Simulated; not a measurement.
# Ga8Os6Sc2, r2SCAN: a self-consistent calculation at fixed positions

Program: an electronic-structure code (development build), plane waves with its own PAW datasets. The cell is a slab in vacuum. It was generated, and needn't be a real material.

## Input

Lengths are in Å, energies in eV and positions fractional. Keys for the starting density, mixing and convergence are left out.

```yaml
crystal:
  lattice:
    - [3.35713, 0.0, 0.0]
    - [1.665335, 6.969958, 0.0]
    - [0.0, 0.0, 27.19121285]
  atoms:
    - { symbol: Ga, position: [0.68168, 0.721648, 0.46240768] }
    - { symbol: Ga, position: [0.314726, 0.277973, 0.67901606] }
    - { symbol: Os, position: [0.180722, 0.635347, 0.31260099] }
    - { symbol: Os, position: [0.691131, 0.406277, 0.52219285] }
    - { symbol: Os, position: [0.80921, 0.423008, 0.39546124] }
    - { symbol: Os, position: [0.204115, 0.610904, 0.61728033] }
    - { symbol: Ga, position: [0.267928, 0.284211, 0.45259368] }
    - { symbol: Ga, position: [0.588555, 0.809422, 0.67296104] }
    - { symbol: Sc, position: [0.488039, 0.014152, 0.5747263] }
    - { symbol: Sc, position: [0.431152, 0.958513, 0.35651197] }
    - { symbol: Ga, position: [0.058358, 0.717015, 0.52491882] }
    - { symbol: Ga, position: [0.840214, 0.318867, 0.31692342] }
    - { symbol: Ga, position: [0.739219, 0.323955, 0.61109435] }
    - { symbol: Ga, position: [0.094958, 0.708245, 0.38897027] }
    - { symbol: Os, position: [0.95448, 0.984215, 0.45728831] }
    - { symbol: Os, position: [0.891809, 0.021328, 0.68739901] }
kpoints:
  mp_grid: { grid: [6, 3, 1], shift: [0.5, 0.5, 0.0] }
magnetization:
  spin_polarized: false
scf:
  occupations: { method: fermi_dirac, width: 0.0242 }
  lower_state_search: "off"
hamiltonian:
  pseudopotentials: { kind: paw }
  xc: r2scan
efield:
  axis: 3
  dipole_correction: true
basis:
  ecutwfc: 500
```

## Result

- Free energy: -102976.9683 eV per cell, -6436.0605 eV per atom (its zero depends on the PAW datasets)
- Energy extrapolated to zero smearing: -102976.9578 eV per cell
- Valence electrons: 222
- k-points at the start of the run: 9
- Spin: not polarised

Electrons near each atom are the smooth valence density's integral over a sphere (radii in Å: Ga 1.40, Os 1.40, Sc 1.40). The spheres may overlap, only waves up to 11 Å⁻¹ are summed, and the values aren't ionic charges.

| Atom | Electrons |
|---|---|
| Ga 1 | 12.80 |
| Ga 2 | 12.27 |
| Os 3 | 14.72 |
| Os 4 | 14.60 |
| Os 5 | 14.99 |
| Os 6 | 14.62 |
| Ga 7 | 12.52 |
| Ga 8 | 12.85 |
| Sc 9 | 9.27 |
| Sc 10 | 9.44 |
| Ga 11 | 12.51 |
| Ga 12 | 12.20 |
| Ga 13 | 12.47 |
| Ga 14 | 13.05 |
| Os 15 | 14.82 |
| Os 16 | 15.11 |

Long-wave Fourier components of the smooth valence density, as its integral over the cell times exp(-iG·r), in electrons:

| h k l | d, Å | Re | Im |
|---|---|---|---|
| 0 0 1 | 27.191 | -158 | 1.86 |
| 0 0 2 | 13.596 | 30.3 | 3.10 |
| 0 0 3 | 9.064 | 46.2 | -13.5 |
| 0 1 0 | 6.970 | -16.0 | 7.66 |
| 0 0 4 | 6.798 | -28.5 | 20.6 |
| 0 1 1 | 6.752 | 22.3 | 12.2 |
| 0 1 -1 | 6.752 | 6.49 | -27.0 |
| 0 1 2 | 6.202 | -17.1 | -5.14 |
| 0 1 -2 | 6.202 | -0.54 | 16.9 |
| 0 1 3 | 5.525 | 1.81 | -18.8 |
| 0 1 -3 | 5.525 | -2.97 | 13.1 |
| 0 0 5 | 5.438 | -23.3 | -18.0 |
| 0 1 4 | 4.867 | 12.4 | 27.3 |
| 0 1 -4 | 4.867 | 6.85 | -27.3 |

This state isn't known to be the ground state.
